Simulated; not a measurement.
# Ir4Lu4Si4, a composed functional: a self-consistent calculation at fixed positions

Program: an electronic-structure code (development build), plane waves with its own PAW datasets. The cell is strained, with displaced atoms. It was generated, and needn't be a real material.

## Input

Lengths are in Å, energies in eV and positions fractional. Keys for the starting density, mixing and convergence are left out.

```yaml
crystal:
  lattice:
    - [6.639046, 0.081909, 0.149489]
    - [0.050934, 4.158953, -0.042365]
    - [0.167185, -0.076193, 7.407673]
  atoms:
    - { symbol: Ir, position: [0.367729, 0.253696, 0.41649] }
    - { symbol: Ir, position: [0.129364, 0.738186, 0.970543] }
    - { symbol: Ir, position: [0.821865, 0.235902, 0.087506] }
    - { symbol: Ir, position: [0.668424, 0.74988, 0.52695] }
    - { symbol: Lu, position: [0.007955, 0.304743, 0.675561] }
    - { symbol: Lu, position: [0.549226, 0.761084, 0.196563] }
    - { symbol: Lu, position: [0.524494, 0.26727, 0.809167] }
    - { symbol: Lu, position: [0.014702, 0.710608, 0.351732] }
    - { symbol: Si, position: [0.211183, 0.26417, 0.105991] }
    - { symbol: Si, position: [0.299231, 0.810196, 0.628036] }
    - { symbol: Si, position: [0.712712, 0.276154, 0.398498] }
    - { symbol: Si, position: [0.815635, 0.766218, 0.857342] }
kpoints:
  mp_grid: { grid: [3, 4, 3], shift: [0.0, 0.0, 0.5] }
magnetization:
  spin_polarized: false
scf:
  occupations: { method: fermi_dirac, width: 0.0511 }
  lower_state_search: "off"
hamiltonian:
  pseudopotentials: { kind: paw }
  xc: { exchange: r2scan, correlation: pbe }
basis:
  ecutwfc: 500
```

## Result

- Free energy: -109318.9965 eV per cell, -9109.9164 eV per atom (its zero depends on the PAW datasets)
- Energy extrapolated to zero smearing: -109318.9692 eV per cell
- Valence electrons: 184
- k-points at the start of the run: 19
- Spin: not polarised

Electrons near each atom are the smooth valence density's integral over a sphere (radii in Å: Ir 1.40, Lu 1.40, Si 1.40). The spheres may overlap, only waves up to 11 Å⁻¹ are summed, and the values aren't ionic charges.

| Atom | Electrons |
|---|---|
| Ir 1 | 16.25 |
| Ir 2 | 16.25 |
| Ir 3 | 16.16 |
| Ir 4 | 16.53 |
| Lu 5 | 23.07 |
| Lu 6 | 23.17 |
| Lu 7 | 22.94 |
| Lu 8 | 23.13 |
| Si 9 | 3.80 |
| Si 10 | 3.61 |
| Si 11 | 4.57 |
| Si 12 | 3.85 |

Long-wave Fourier components of the smooth valence density, as its integral over the cell times exp(-iG·r), in electrons:

| h k l | d, Å | Re | Im |
|---|---|---|---|
| 0 0 1 | 7.401 | -8.74 | -7.76 |
| 1 0 0 | 6.632 | 0.95 | 11.7 |
| 1 0 1 | 5.055 | -1.44 | 5.88 |
| 1 0 -1 | 4.831 | -8.77 | -1.96 |
| 0 1 0 | 4.157 | -12.2 | 0.67 |
| 0 0 2 | 3.700 | -12.0 | 4.02 |
| 0 1 -1 | 3.658 | -40.2 | 1.41 |
| 0 1 1 | 3.592 | 50.8 | -8.33 |
| 1 1 0 | 3.563 | -12.3 | 8.37 |
| 1 -1 0 | 3.483 | -8.22 | -4.29 |
| 2 0 0 | 3.316 | 49.1 | -21.5 |
| 1 0 2 | 3.296 | 30.1 | -7.98 |
| 1 1 1 | 3.218 | 30.6 | 6.70 |
| 1 -1 1 | 3.203 | -17.2 | -2.60 |

This state isn't known to be the ground state.
